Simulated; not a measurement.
# Ba2Hg, r2SCAN with spin-orbit coupling: a self-consistent calculation at fixed positions

Program: an electronic-structure code (development build), plane waves with its own PAW datasets. The cell matches entry 1542139 of the Crystallography Open Database, at 1.007 times its volume per atom.

## Input

Lengths are in Å, energies in eV and positions fractional. Keys for the starting density, mixing and convergence are left out.

```yaml
crystal:
  lattice:
    - [0.0, 4.209282, 0.0]
    - [4.209282, 0.0, 0.0]
    - [2.104641, 2.104641, -7.611785]
  atoms:
    - { symbol: Ba, position: [0.37, 0.37, 0.26] }
    - { symbol: Ba, position: [0.63, 0.63, 0.74] }
    - { symbol: Hg, position: [0.0, 0.0, 0.0] }
kpoints:
  mp_grid: { grid: [5, 5, 3], shift: [0.5, 0.5, 0.5] }
magnetization:
  noncollinear: true
  spin_orbit: true
scf:
  occupations: { method: fermi_dirac, width: 0.1113 }
hamiltonian:
  pseudopotentials: { kind: paw_fr }
  xc: r2scan
basis:
  ecutwfc: 500
```

## Result

- Free energy: -25706.4369 eV per cell, -8568.8123 eV per atom (its zero depends on the PAW datasets)
- Energy extrapolated to zero smearing: -25706.3746 eV per cell
- Valence electrons: 40
- k-points at the start of the run: 24
- Spin: spinor wavefunctions, with every site's spin moment under 0.01 μB

Electrons near each atom are the smooth valence density's integral over a sphere (radii in Å: Ba 1.40, Hg 1.40). The spheres may overlap, only waves up to 11 Å⁻¹ are summed, and the values aren't ionic charges.

| Atom | Electrons |
|---|---|
| Ba 1 | 7.34 |
| Ba 2 | 7.34 |
| Hg 3 | 18.62 |

Long-wave Fourier components of the smooth valence density, as its integral over the cell times exp(-iG·r), in electrons:

| h k l | d, Å | Re | Im |
|---|---|---|---|
| 0 0 1 | 7.612 | 17.6 | 0.00 |
| 0 1 0 | 4.057 | 8.25 | 0.00 |
| 0 1 1 | 4.057 | 8.25 | 0.00 |
| 1 0 0 | 4.057 | 8.25 | 0.00 |
| 1 0 1 | 4.057 | 8.25 | 0.00 |
| 0 0 2 | 3.806 | 5.23 | 0.00 |
| 0 1 2 | 3.240 | 19.2 | 0.00 |
| 0 1 -1 | 3.240 | 19.2 | 0.00 |
| 1 0 2 | 3.240 | 19.2 | 0.00 |
| 1 0 -1 | 3.240 | 19.2 | 0.00 |
| 1 1 1 | 2.976 | 19.2 | 0.00 |
| 1 -1 0 | 2.976 | 19.2 | 0.00 |
| 1 1 0 | 2.772 | 11.1 | 0.00 |
| 1 1 2 | 2.772 | 11.1 | 0.00 |

This state isn't known to be the ground state.
